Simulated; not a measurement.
# Cl4NdCs2, a composed functional: a self-consistent calculation at fixed positions

Program: an electronic-structure code (development build), plane waves with its own PAW datasets. The cell is a known structure type with other elements put in, then strained and with its atoms displaced. It was generated, and needn't be a real material.

## Input

Lengths are in Å, energies in eV and positions fractional. Keys for the starting density, mixing and convergence are left out.

```yaml
crystal:
  lattice:
    - [-0.000132, 5.537874, -0.003899]
    - [5.530284, -0.000132, -0.00459]
    - [2.772357, 2.775057, -8.760462]
  atoms:
    - { symbol: Cl, position: [0.168358, 0.154145, 0.687114] }
    - { symbol: Cl, position: [0.843696, 0.838196, 0.315835] }
    - { symbol: Nd, position: [0.0066, 4.8e-05, 0.995375] }
    - { symbol: Cs, position: [0.359576, 0.364539, 0.281754] }
    - { symbol: Cs, position: [0.650584, 0.649099, 0.704615] }
    - { symbol: Cl, position: [0.987639, 0.510854, 0.001203] }
    - { symbol: Cl, position: [0.496929, 0.009276, 0.999713] }
kpoints:
  mp_grid: { grid: [4, 4, 2], shift: [0.5, 0.5, 0.5] }
magnetization:
  spin_polarized: false
scf:
  occupations: { method: fermi_dirac }
  lower_state_search: standard
hamiltonian:
  pseudopotentials: { kind: paw }
  xc: { exchange: r2scan, correlation: pbe }
basis:
  ecutwfc: 500
```

## Result

- Free energy: -23063.1781 eV per cell, -3294.7397 eV per atom (its zero depends on the PAW datasets)
- Energy extrapolated to zero smearing: -23062.9782 eV per cell
- Valence electrons: 60
- k-points at the start of the run: 16
- Spin: not polarised

Electrons near each atom are the smooth valence density's integral over a sphere (radii in Å: Cl 1.28, Nd 1.40, Cs 1.40). The spheres may overlap, only waves up to 11 Å⁻¹ are summed, and the values aren't ionic charges.

| Atom | Electrons |
|---|---|
| Cl 1 | 6.28 |
| Cl 2 | 6.26 |
| Nd 3 | 11.65 |
| Cs 4 | 6.69 |
| Cs 5 | 6.69 |
| Cl 6 | 6.31 |
| Cl 7 | 6.31 |

Long-wave Fourier components of the smooth valence density, as its integral over the cell times exp(-iG·r), in electrons:

| h k l | d, Å | Re | Im |
|---|---|---|---|
| 0 0 1 | 8.756 | 16.8 | 0.20 |
| 1 0 1 | 5.282 | 9.71 | -0.26 |
| 1 0 0 | 5.278 | 9.21 | -0.09 |
| 0 1 1 | 5.276 | 9.65 | 0.50 |
| 0 1 0 | 5.271 | 9.32 | 0.54 |
| 0 0 2 | 4.378 | 3.48 | -0.14 |
| 1 0 2 | 4.020 | 7.73 | 1.35 |
| 0 1 2 | 4.018 | 7.74 | 0.97 |
| 1 0 -1 | 4.015 | 7.61 | -0.66 |
| 0 1 -1 | 4.011 | 7.60 | -1.31 |
| 1 -1 0 | 3.913 | 17.9 | -1.93 |
| 1 1 1 | 3.913 | 17.8 | -0.45 |
| 1 1 2 | 3.575 | -5.96 | 0.40 |
| 1 -1 -1 | 3.573 | -6.56 | -1.31 |

This state isn't known to be the ground state.
